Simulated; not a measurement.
# Ge4Ti4Ce4, PBE: a self-consistent calculation at fixed positions

Program: an electronic-structure code (development build), plane waves with its own PAW datasets. The cell is a known structure type with other elements put in, at an estimated volume. It was generated, and needn't be a real material.

## Input

Lengths are in Å, energies in eV and positions fractional. Keys for the starting density, mixing and convergence are left out.

```yaml
crystal:
  lattice:
    - [7.037517, 0.0, 0.0]
    - [0.0, 4.352872, 0.0]
    - [0.0, 0.0, 7.536074]
  atoms:
    - { symbol: Ge, position: [0.31949, 0.25, 0.41591] }
    - { symbol: Ge, position: [0.18051, 0.75, 0.91591] }
    - { symbol: Ge, position: [0.81949, 0.25, 0.08409] }
    - { symbol: Ge, position: [0.68051, 0.75, 0.58409] }
    - { symbol: Ti, position: [0.70834, 0.25, 0.41068] }
    - { symbol: Ti, position: [0.79166, 0.75, 0.91068] }
    - { symbol: Ti, position: [0.20834, 0.25, 0.08932] }
    - { symbol: Ti, position: [0.29166, 0.75, 0.58932] }
    - { symbol: Ce, position: [0.98895, 0.25, 0.69917] }
    - { symbol: Ce, position: [0.51105, 0.75, 0.19917] }
    - { symbol: Ce, position: [0.48895, 0.25, 0.80083] }
    - { symbol: Ce, position: [0.01105, 0.75, 0.30083] }
kpoints:
  mp_grid: { grid: [3, 4, 3], shift: [0.5, 0.5, 0.5] }
magnetization:
  spin_polarized: false
scf:
  occupations: { method: gaussian, width: 0.038 }
  lower_state_search: "off"
hamiltonian:
  pseudopotentials: { kind: paw }
  xc: pbe
basis:
  ecutwfc: 420
```

## Result

- Free energy: -53485.0620 eV per cell, -4457.0885 eV per atom (its zero depends on the PAW datasets)
- Energy extrapolated to zero smearing: -53485.0541 eV per cell
- Valence electrons: 152
- k-points at the start of the run: 8
- Spin: not polarised

Electrons near each atom are the smooth valence density's integral over a sphere (radii in Å: Ge 1.40, Ti 1.40, Ce 1.40). The spheres may overlap, only waves up to 11 Å⁻¹ are summed, and the values aren't ionic charges.

| Atom | Electrons |
|---|---|
| Ge 1 | 13.32 |
| Ge 2 | 13.32 |
| Ge 3 | 13.32 |
| Ge 4 | 13.32 |
| Ti 5 | 11.12 |
| Ti 6 | 11.12 |
| Ti 7 | 11.12 |
| Ti 8 | 11.12 |
| Ce 9 | 9.56 |
| Ce 10 | 9.56 |
| Ce 11 | 9.56 |
| Ce 12 | 9.56 |

Long-wave Fourier components of the smooth valence density, as its integral over the cell times exp(-iG·r), in electrons:

| h k l | d, Å | Re | Im |
|---|---|---|---|
| 1 0 1 | 5.144 | 15.8 | 0.00 |
| 1 0 -1 | 5.144 | 15.8 | 0.00 |
| 0 1 1 | 3.769 | -16.1 | 0.00 |
| 0 1 -1 | 3.769 | 16.1 | 0.00 |
| 0 0 2 | 3.768 | 15.9 | 0.00 |
| 2 0 0 | 3.519 | -32.6 | 0.00 |
| 1 1 1 | 3.323 | 5.92 | 0.00 |
| 1 1 -1 | 3.323 | 5.92 | 0.00 |
| 1 -1 1 | 3.323 | -5.92 | 0.00 |
| 1 -1 -1 | 3.323 | -5.92 | 0.00 |
| 1 0 2 | 3.322 | 5.89 | 0.00 |
| 1 0 -2 | 3.322 | -5.89 | 0.00 |
| 2 0 1 | 3.188 | 4.73 | 0.00 |
| 2 0 -1 | 3.188 | -4.73 | 0.00 |

This state isn't known to be the ground state.
